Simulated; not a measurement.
# F6CoLu2, PBE: a self-consistent calculation at fixed positions

Program: an electronic-structure code (development build), plane waves with its own PAW datasets. The cell is a known structure type with other elements put in, then strained and with its atoms displaced. It was generated, and needn't be a real material.

## Input

Lengths are in Å, energies in eV and positions fractional. Keys for the starting density, mixing and convergence are left out.

```yaml
crystal:
  lattice:
    - [3.571877, -0.029931, 0.034846]
    - [1.863455, -9.080981, -0.103464]
    - [-0.035372, -0.047382, -3.663319]
  atoms:
    - { symbol: F, position: [0.698639, 0.596633, 0.547573] }
    - { symbol: F, position: [0.301972, 0.401391, 0.512907] }
    - { symbol: F, position: [0.051897, 0.859409, 0.534167] }
    - { symbol: F, position: [0.930934, 0.136073, 0.492708] }
    - { symbol: F, position: [0.421443, 0.157999, 0.98938] }
    - { symbol: F, position: [0.578658, 0.851006, 0.988318] }
    - { symbol: Co, position: [0.487896, 0.99527, 0.478186] }
    - { symbol: Lu, position: [0.181998, 0.64245, 0.979111] }
    - { symbol: Lu, position: [0.835309, 0.356912, 0.985755] }
kpoints:
  mp_grid: { grid: [5, 2, 5], shift: [0.0, 0.0, 0.5] }
magnetization:
  spin_polarized: false
scf:
  occupations: { method: fermi_dirac }
  lower_state_search: "off"
hamiltonian:
  pseudopotentials: { kind: paw }
  xc: pbe
basis:
  ecutwfc: 420
```

## Result

- Free energy: -39443.8668 eV per cell, -4382.6519 eV per atom (its zero depends on the PAW datasets)
- Energy extrapolated to zero smearing: -39443.6652 eV per cell
- Valence electrons: 109
- k-points at the start of the run: 26
- Spin: not polarised

Electrons near each atom are the smooth valence density's integral over a sphere (radii in Å: F 0.96, Co 1.39, Lu 1.40). The spheres may overlap, only waves up to 11 Å⁻¹ are summed, and the values aren't ionic charges.

| Atom | Electrons |
|---|---|
| F 1 | 6.68 |
| F 2 | 6.68 |
| F 3 | 6.67 |
| F 4 | 6.66 |
| F 5 | 6.66 |
| F 6 | 6.66 |
| Co 7 | 15.99 |
| Lu 8 | 22.70 |
| Lu 9 | 22.69 |

Long-wave Fourier components of the smooth valence density, as its integral over the cell times exp(-iG·r), in electrons:

| h k l | d, Å | Re | Im |
|---|---|---|---|
| 0 1 0 | 9.063 | -7.62 | 0.24 |
| 0 2 0 | 4.531 | 3.29 | 1.05 |
| 0 0 1 | 3.662 | 13.0 | 6.39 |
| 1 1 0 | 3.515 | -1.86 | -1.20 |
| 1 0 0 | 3.492 | 0.58 | -1.35 |
| 0 1 1 | 3.427 | -30.1 | -5.53 |
| 0 1 -1 | 3.364 | -25.1 | 4.48 |
| 1 2 0 | 3.098 | -36.5 | 0.36 |
| 1 -1 0 | 3.051 | -35.2 | 1.35 |
| 0 3 0 | 3.021 | 25.8 | 1.86 |
| 0 2 1 | 2.886 | -24.3 | -2.87 |
| 0 2 -1 | 2.812 | -24.9 | 1.74 |
| 1 3 0 | 2.566 | 4.84 | -4.49 |
| 1 0 -1 | 2.559 | 11.0 | -2.91 |

This state isn't known to be the ground state.
